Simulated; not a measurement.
# Br2F8Rb2, r2SCAN: a self-consistent calculation at fixed positions

Program: an electronic-structure code (development build), plane waves with its own PAW datasets. The cell is a slab in vacuum. It was generated, and needn't be a real material.

## Input

Lengths are in Å, energies in eV and positions fractional. Keys for the starting density, mixing and convergence are left out.

```yaml
crystal:
  lattice:
    - [6.345117, 0.0, 0.0]
    - [4.179183, 11.357716, 0.0]
    - [0.0, 0.0, 14.342976]
  atoms:
    - { symbol: Br, position: [0.654745, 0.709614, 0.130231] }
    - { symbol: Br, position: [0.018639, 0.953468, 0.01295] }
    - { symbol: F, position: [0.82431, 0.704423, 0.027988] }
    - { symbol: F, position: [0.510015, 0.325944, 0.192124] }
    - { symbol: F, position: [0.53628, 0.572927, 0.096569] }
    - { symbol: F, position: [0.114925, 0.467311, 0.153892] }
    - { symbol: F, position: [0.780834, 0.088237, 0.066156] }
    - { symbol: F, position: [0.269427, 0.172164, 0.025793] }
    - { symbol: F, position: [0.187568, 0.925281, 0.134651] }
    - { symbol: F, position: [0.769072, 0.824525, 0.190977] }
    - { symbol: Rb, position: [0.165348, 0.719739, 0.14472] }
    - { symbol: Rb, position: [0.530017, 0.95734, 0.029896] }
kpoints:
  mp_grid: { grid: [3, 2, 1], shift: [0.0, 0.5, 0.0] }
magnetization:
  spin_polarized: false
scf:
  occupations: { method: fermi_dirac }
  lower_state_search: "off"
hamiltonian:
  pseudopotentials: { kind: paw }
  xc: r2scan
basis:
  ecutwfc: 500
```

## Result

- Free energy: -18604.1251 eV per cell, -1550.3438 eV per atom (its zero depends on the PAW datasets)
- Energy extrapolated to zero smearing: -18603.8012 eV per cell
- Valence electrons: 88
- k-points at the start of the run: 3
- Spin: not polarised

Electrons near each atom are the smooth valence density's integral over a sphere (radii in Å: Br 1.40, F 0.96, Rb 1.40). The spheres may overlap, only waves up to 11 Å⁻¹ are summed, and the values aren't ionic charges.

| Atom | Electrons |
|---|---|
| Br 1 | 6.28 |
| Br 2 | 6.06 |
| F 3 | 6.67 |
| F 4 | 6.37 |
| F 5 | 6.57 |
| F 6 | 6.43 |
| F 7 | 6.55 |
| F 8 | 6.51 |
| F 9 | 6.64 |
| F 10 | 6.65 |
| Rb 11 | 7.54 |
| Rb 12 | 7.51 |

Long-wave Fourier components of the smooth valence density, as its integral over the cell times exp(-iG·r), in electrons:

| h k l | d, Å | Re | Im |
|---|---|---|---|
| 0 0 1 | 14.343 | 64.2 | -47.0 |
| 0 1 0 | 11.358 | 11.0 | 19.4 |
| 0 1 1 | 8.904 | 25.5 | 15.7 |
| 0 1 -1 | 8.904 | 0.71 | 10.9 |
| 0 0 2 | 7.171 | 16.9 | -54.8 |
| 1 1 0 | 6.233 | -6.03 | 8.88 |
| 0 1 2 | 6.064 | 31.7 | 1.01 |
| 0 1 -2 | 6.064 | 1.35 | -0.11 |
| 1 0 0 | 5.955 | -2.21 | 2.52 |
| 1 1 1 | 5.716 | 2.62 | 2.26 |
| 1 1 -1 | 5.716 | -14.1 | 2.96 |
| 0 2 0 | 5.679 | -0.61 | 0.09 |
| 1 0 1 | 5.500 | -0.56 | 4.40 |
| 1 0 -1 | 5.500 | -1.09 | -0.24 |

This state isn't known to be the ground state.
